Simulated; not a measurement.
# CeIn5Co, a composed functional: a self-consistent calculation at fixed positions

Program: an electronic-structure code (development build), plane waves with its own PAW datasets. The cell is a known structure type with other elements put in, at an estimated volume. It was generated, and needn't be a real material.

## Input

Lengths are in Å, energies in eV and positions fractional. Keys for the starting density, mixing and convergence are left out.

```yaml
crystal:
  lattice:
    - [4.62891, 0.0, 0.0]
    - [0.0, 4.62891, 0.0]
    - [0.0, 0.0, 7.546982]
  atoms:
    - { symbol: Ce, position: [0.0, 0.0, 0.0] }
    - { symbol: In, position: [0.5, 0.5, 0.0] }
    - { symbol: In, position: [0.5, 0.0, 0.30469] }
    - { symbol: In, position: [0.0, 0.5, 0.30469] }
    - { symbol: In, position: [0.5, 0.0, 0.69531] }
    - { symbol: In, position: [0.0, 0.5, 0.69531] }
    - { symbol: Co, position: [0.0, 0.0, 0.5] }
kpoints:
  mp_grid: { grid: [4, 4, 3], shift: [0.0, 0.0, 0.5] }
magnetization:
  spin_polarized: false
scf:
  occupations: { method: fermi_dirac }
  lower_state_search: standard
hamiltonian:
  pseudopotentials: { kind: paw }
  xc: { exchange: r2scan, correlation: pbe }
basis:
  ecutwfc: 500
```

## Result

- Free energy: -39779.1933 eV per cell, -5682.7419 eV per atom (its zero depends on the PAW datasets)
- Energy extrapolated to zero smearing: -39779.0848 eV per cell
- Valence electrons: 94
- k-points at the start of the run: 12
- Spin: not polarised

Electrons near each atom are the smooth valence density's integral over a sphere (radii in Å: Ce 1.40, In 1.40, Co 1.39). The spheres may overlap, only waves up to 11 Å⁻¹ are summed, and the values aren't ionic charges.

| Atom | Electrons |
|---|---|
| Ce 1 | 9.37 |
| In 2 | 11.51 |
| In 3 | 11.49 |
| In 4 | 11.49 |
| In 5 | 11.49 |
| In 6 | 11.49 |
| Co 7 | 16.58 |

Long-wave Fourier components of the smooth valence density, as its integral over the cell times exp(-iG·r), in electrons:

| h k l | d, Å | Re | Im |
|---|---|---|---|
| 0 0 1 | 7.547 | -10.1 | 0.00 |
| 0 1 0 | 4.629 | 12.6 | 0.00 |
| 1 0 0 | 4.629 | 12.6 | 0.00 |
| 0 1 1 | 3.946 | -16.9 | 0.00 |
| 0 1 -1 | 3.946 | -16.9 | 0.00 |
| 1 0 1 | 3.946 | -16.9 | 0.00 |
| 1 0 -1 | 3.946 | -16.9 | 0.00 |
| 0 0 2 | 3.773 | 1.55 | 0.00 |
| 1 1 0 | 3.273 | -6.12 | 0.00 |
| 1 -1 0 | 3.273 | -6.12 | 0.00 |
| 1 1 1 | 3.003 | 9.53 | 0.00 |
| 1 1 -1 | 3.003 | 9.53 | 0.00 |
| 1 -1 1 | 3.003 | 9.53 | 0.00 |
| 1 -1 -1 | 3.003 | 9.53 | 0.00 |

This state isn't known to be the ground state.
